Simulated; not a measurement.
# Hg2, PBE: a self-consistent calculation at fixed positions

Program: an electronic-structure code (development build), plane waves with its own PAW datasets. The system is an isolated atom, molecule or cluster in a periodic box.

## Input

Lengths are in Å, energies in eV and positions fractional. Keys for the starting density, mixing and convergence are left out.

```yaml
crystal:
  lattice:
    - [6.711737, 0.0, 0.0]
    - [0.0, 8.829218, 0.0]
    - [0.0, 0.0, 11.007831]
  atoms:
    - { symbol: Hg, position: [0.375232, 0.626503, 0.961417] }
    - { symbol: Hg, position: [0.222442, 0.680478, 0.738819] }
kpoints:
  mp_grid: { grid: [1, 1, 1], shift: [0.0, 0.0, 0.0] }
magnetization:
  spin_polarized: false
scf:
  occupations: { method: fermi_dirac }
  lower_state_search: "off"
hamiltonian:
  pseudopotentials: { kind: paw }
  xc: pbe
basis:
  ecutwfc: 420
```

## Result

- Free energy: -27626.2904 eV per cell, -13813.1452 eV per atom (its zero depends on the PAW datasets)
- Energy extrapolated to zero smearing: -27626.2904 eV per cell
- Valence electrons: 40
- k-points at the start of the run: 1
- Spin: not polarised

Electrons near each atom are the smooth valence density's integral over a sphere (radii in Å: Hg 1.40). The spheres may overlap, only waves up to 11 Å⁻¹ are summed, and the values aren't ionic charges.

| Atom | Electrons |
|---|---|
| Hg 1 | 18.53 |
| Hg 2 | 18.53 |

Long-wave Fourier components of the smooth valence density, as its integral over the cell times exp(-iG·r), in electrons:

| h k l | d, Å | Re | Im |
|---|---|---|---|
| 0 0 1 | 11.008 | 17.3 | 23.7 |
| 0 1 0 | 8.829 | -21.1 | 30.5 |
| 0 1 1 | 6.887 | -31.2 | 0.71 |
| 0 1 -1 | 6.887 | 7.68 | 22.0 |
| 1 0 0 | 6.712 | -9.66 | -30.5 |
| 1 0 1 | 5.731 | 7.82 | -10.6 |
| 1 0 -1 | 5.731 | -32.2 | -10.7 |
| 0 0 2 | 5.504 | -1.78 | 5.52 |
| 1 1 0 | 5.343 | 31.0 | 9.57 |
| 1 -1 0 | 5.343 | -16.6 | 21.5 |
| 1 1 1 | 4.807 | 5.65 | 16.5 |
| 1 1 -1 | 4.807 | 24.4 | -18.2 |
| 1 -1 1 | 4.807 | -7.18 | -0.20 |
| 1 -1 -1 | 4.807 | 9.21 | 31.5 |

This state isn't known to be the ground state.
